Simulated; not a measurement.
# HK2Br6, PBE0: a self-consistent calculation at fixed positions

Program: an electronic-structure code (development build), plane waves with its own PAW datasets. The cell is a known structure type with other elements put in, at an estimated volume. It was generated, and needn't be a real material.

## Input

Lengths are in Å, energies in eV and positions fractional. Keys for the starting density, mixing and convergence are left out.

```yaml
crystal:
  lattice:
    - [0.0, 5.183472, 5.183472]
    - [5.183472, 0.0, 5.183472]
    - [5.183472, 5.183472, 0.0]
  atoms:
    - { symbol: H, position: [0.0, 0.0, 0.0] }
    - { symbol: K, position: [0.25, 0.25, 0.25] }
    - { symbol: K, position: [0.75, 0.75, 0.75] }
    - { symbol: Br, position: [0.76, 0.24, 0.24] }
    - { symbol: Br, position: [0.24, 0.76, 0.24] }
    - { symbol: Br, position: [0.24, 0.76, 0.76] }
    - { symbol: Br, position: [0.76, 0.24, 0.76] }
    - { symbol: Br, position: [0.24, 0.24, 0.76] }
    - { symbol: Br, position: [0.76, 0.76, 0.24] }
kpoints:
  mp_grid: { grid: [2, 2, 2], shift: [0, 0, 0] }
magnetization:
  spin_polarized: false
scf:
  occupations: { method: fermi_dirac, width: 0.0232 }
hamiltonian:
  pseudopotentials: { kind: paw }
  xc: pbe0
basis:
  ecutwfc: 420
```

## Result

The hybrid ran on the mesh above. Its free energy and density were then corrected to a 3×3×3 mesh, by adding the change that a PBE run showed between the two meshes.

- Free energy: -19804.5742 eV per cell, -2200.5082 eV per atom (its zero depends on the PAW datasets)
- Valence electrons: 61
- k-points at the start of the run: 3
- Spin: not polarised

Electrons near each atom are the smooth valence density's integral over a sphere (radii in Å: H 0.66, K 1.40, Br 1.40). The spheres may overlap, only waves up to 11 Å⁻¹ are summed, and the values aren't ionic charges.

| Atom | Electrons |
|---|---|
| H 1 | 0.31 |
| K 2 | 7.78 |
| K 3 | 7.78 |
| Br 4 | 5.87 |
| Br 5 | 5.87 |
| Br 6 | 5.87 |
| Br 7 | 5.87 |
| Br 8 | 5.87 |
| Br 9 | 5.87 |

Long-wave Fourier components of the smooth valence density, as its integral over the cell times exp(-iG·r), in electrons:

| h k l | d, Å | Re | Im |
|---|---|---|---|
| 0 0 1 | 5.985 | 2.88 | 0.00 |
| 0 1 0 | 5.985 | 2.88 | 0.00 |
| 1 0 0 | 5.985 | 2.88 | 0.00 |
| 1 1 1 | 5.985 | 2.88 | 0.00 |
| 0 1 1 | 5.184 | -2.77 | 0.00 |
| 1 0 1 | 5.184 | -2.77 | 0.00 |
| 1 1 0 | 5.184 | -2.77 | 0.00 |
| 0 1 -1 | 3.665 | 4.65 | 0.00 |
| 1 0 -1 | 3.665 | 4.65 | 0.00 |
| 1 1 2 | 3.665 | 4.65 | 0.00 |
| 1 2 1 | 3.665 | 4.65 | 0.00 |
| 1 -1 0 | 3.665 | 4.65 | 0.00 |
| 2 1 1 | 3.665 | 4.65 | 0.00 |
| 0 1 2 | 3.126 | 0.08 | 0.00 |

This state isn't known to be the ground state.
